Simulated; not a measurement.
# As2Os2Gd, PBE: a self-consistent calculation at fixed positions

Program: an electronic-structure code (development build), plane waves with its own PAW datasets. The cell is a known structure type with other elements put in, then strained and with its atoms displaced. It was generated, and needn't be a real material.

## Input

Lengths are in Å, energies in eV and positions fractional. Keys for the starting density, mixing and convergence are left out.

```yaml
crystal:
  lattice:
    - [-0.037266, 4.49235, -0.01644]
    - [4.500782, -0.037266, -0.098278]
    - [2.347353, 2.24688, -5.200473]
  atoms:
    - { symbol: As, position: [0.41534, 0.39189, 0.181016] }
    - { symbol: As, position: [0.636856, 0.680837, 0.729352] }
    - { symbol: Os, position: [0.694821, 0.241213, 0.487075] }
    - { symbol: Os, position: [0.30061, 0.804164, 0.442339] }
    - { symbol: Gd, position: [0.005146, 0.011164, 0.969694] }
kpoints:
  mp_grid: { grid: [5, 5, 4], shift: [0.5, 0.0, 0.0] }
magnetization:
  spin_polarized: false
scf:
  occupations: { method: fermi_dirac }
  lower_state_search: "off"
hamiltonian:
  pseudopotentials: { kind: paw }
  xc: pbe
basis:
  ecutwfc: 420
```

## Result

- Free energy: -41806.1744 eV per cell, -8361.2349 eV per atom (its zero depends on the PAW datasets)
- Energy extrapolated to zero smearing: -41805.7122 eV per cell
- Valence electrons: 80
- k-points at the start of the run: 51
- Spin: not polarised

Electrons near each atom are the smooth valence density's integral over a sphere (radii in Å: As 1.40, Os 1.40, Gd 1.40). The spheres may overlap, only waves up to 11 Å⁻¹ are summed, and the values aren't ionic charges.

| Atom | Electrons |
|---|---|
| As 1 | 14.37 |
| As 2 | 14.43 |
| Os 3 | 14.78 |
| Os 4 | 14.70 |
| Gd 5 | 15.77 |

Long-wave Fourier components of the smooth valence density, as its integral over the cell times exp(-iG·r), in electrons:

| h k l | d, Å | Re | Im |
|---|---|---|---|
| 0 0 1 | 5.139 | -7.29 | -1.87 |
| 0 1 1 | 4.189 | -9.00 | 0.39 |
| 1 0 1 | 4.128 | -0.35 | 1.02 |
| 1 0 0 | 4.104 | -12.6 | 2.42 |
| 0 1 0 | 4.054 | 3.45 | 1.71 |
| 1 -1 0 | 3.205 | 12.5 | -1.29 |
| 1 1 1 | 3.152 | 13.5 | -2.96 |
| 0 1 2 | 2.786 | 14.4 | 4.79 |
| 1 -1 -1 | 2.752 | 32.0 | -3.96 |
| 1 0 2 | 2.735 | 17.7 | 6.89 |
| 1 1 2 | 2.732 | 30.5 | 8.66 |
| 1 0 -1 | 2.714 | 25.3 | -7.79 |
| 1 -1 1 | 2.688 | 23.1 | 7.70 |
| 0 1 -1 | 2.669 | 15.1 | -6.69 |

This state isn't known to be the ground state.
